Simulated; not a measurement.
# AlB2Fe2, PBEsol +U with spin-orbit coupling: a self-consistent calculation at fixed positions

Program: an electronic-structure code (development build), plane waves with its own PAW datasets. The cell is strained, with displaced atoms. It was generated, and needn't be a real material.

## Input

Lengths are in Å, energies in eV and positions fractional. Keys for the starting density, mixing and convergence are left out.

```yaml
crystal:
  lattice:
    - [2.91629, 0.034677, 0.026891]
    - [1.392623, -5.434409, 0.019164]
    - [-0.026449, 0.002977, -2.763205]
  atoms:
    - { symbol: Al, position: [0.965558, 0.014639, 0.013461] }
    - { symbol: B, position: [0.224656, 0.564304, 0.993334] }
    - { symbol: B, position: [0.780533, 0.435343, 0.986838] }
    - { symbol: Fe, position: [0.357691, 0.30943, 0.480107], spin: 4, spin_axis: [0.99989, 0.01189, 0.00922] }
    - { symbol: Fe, position: [0.615451, 0.716467, 0.47993], spin: 4, spin_axis: [0.99989, 0.01189, 0.00922] }
kpoints:
  mp_grid: { grid: [6, 4, 6], shift: [0.0, 0.5, 0.5] }
magnetization:
  noncollinear: true
  spin_orbit: true
scf:
  occupations: { method: fermi_dirac }
hamiltonian:
  pseudopotentials: { kind: paw_fr }
  xc: pbesol
  hubbard:
    projectors: all-electron-ortho-atomic
    sites: [{ species: Fe, l: d, u_eff: 2.32 }]
basis:
  ecutwfc: 420
```

## Result

- Free energy: -9725.5084 eV per cell, -1945.1017 eV per atom (its zero depends on the PAW datasets)
- Energy extrapolated to zero smearing: -9725.4908 eV per cell
- Valence electrons: 41
- k-points at the start of the run: 144
- Spin: spinor wavefunctions
- Total spin moment of the cell: about (2.4, 1.6, -0.1) μB

Electrons near each atom are the smooth valence density's integral over a sphere (radii in Å: Al 1.40, B 1.15, Fe 1.40). The spheres may overlap, only waves up to 11 Å⁻¹ are summed, and the values aren't ionic charges. The spin moments are the program's own, under a smooth weight round each atom that overlaps its neighbours', so an atom can show some of a neighbour's spin and they needn't add up to the total.

| Atom | Electrons | Spin moment (x, y, z), μB |
|---|---|---|
| Al 1 | 2.61 | -0.03, -0.02, 0.00 |
| B 2 | 3.85 | 0.13, 0.09, 0.00 |
| B 3 | 3.81 | 0.13, 0.08, 0.00 |
| Fe 4 | 16.88 | 1.17, 0.75, -0.03 |
| Fe 5 | 16.60 | 1.26, 0.81, -0.03 |

Eigenvalues of the Hubbard occupation matrices (spin and orbital together):

- Fe 4 3d: 0.35 0.44 0.56 0.66 0.74 0.74 0.77 0.89 0.90 0.94
- Fe 5 3d: 0.35 0.41 0.50 0.68 0.73 0.77 0.78 0.90 0.90 0.94

Long-wave Fourier components of the smooth valence density, as its integral over the cell times exp(-iG·r), in electrons:

| h k l | d, Å | Re | Im |
|---|---|---|---|
| 0 1 0 | 5.451 | -10.7 | 0.50 |
| 1 0 0 | 2.833 | -14.5 | -1.21 |
| 1 1 0 | 2.800 | -9.94 | 0.02 |
| 0 0 1 | 2.763 | -18.9 | -2.65 |
| 0 2 0 | 2.725 | -15.8 | 2.89 |
| 0 1 -1 | 2.467 | 3.93 | -1.07 |
| 0 1 1 | 2.462 | 4.10 | 0.12 |
| 1 -1 0 | 2.301 | 15.9 | 2.86 |
| 1 2 0 | 2.248 | 17.2 | -1.42 |
| 1 0 -1 | 1.996 | 11.6 | -0.51 |
| 1 1 -1 | 1.985 | 8.23 | -1.06 |
| 1 0 1 | 1.961 | 11.0 | 2.36 |
| 1 1 1 | 1.948 | 8.06 | 1.01 |
| 0 2 -1 | 1.943 | 13.6 | -3.87 |

This state isn't known to be the ground state.
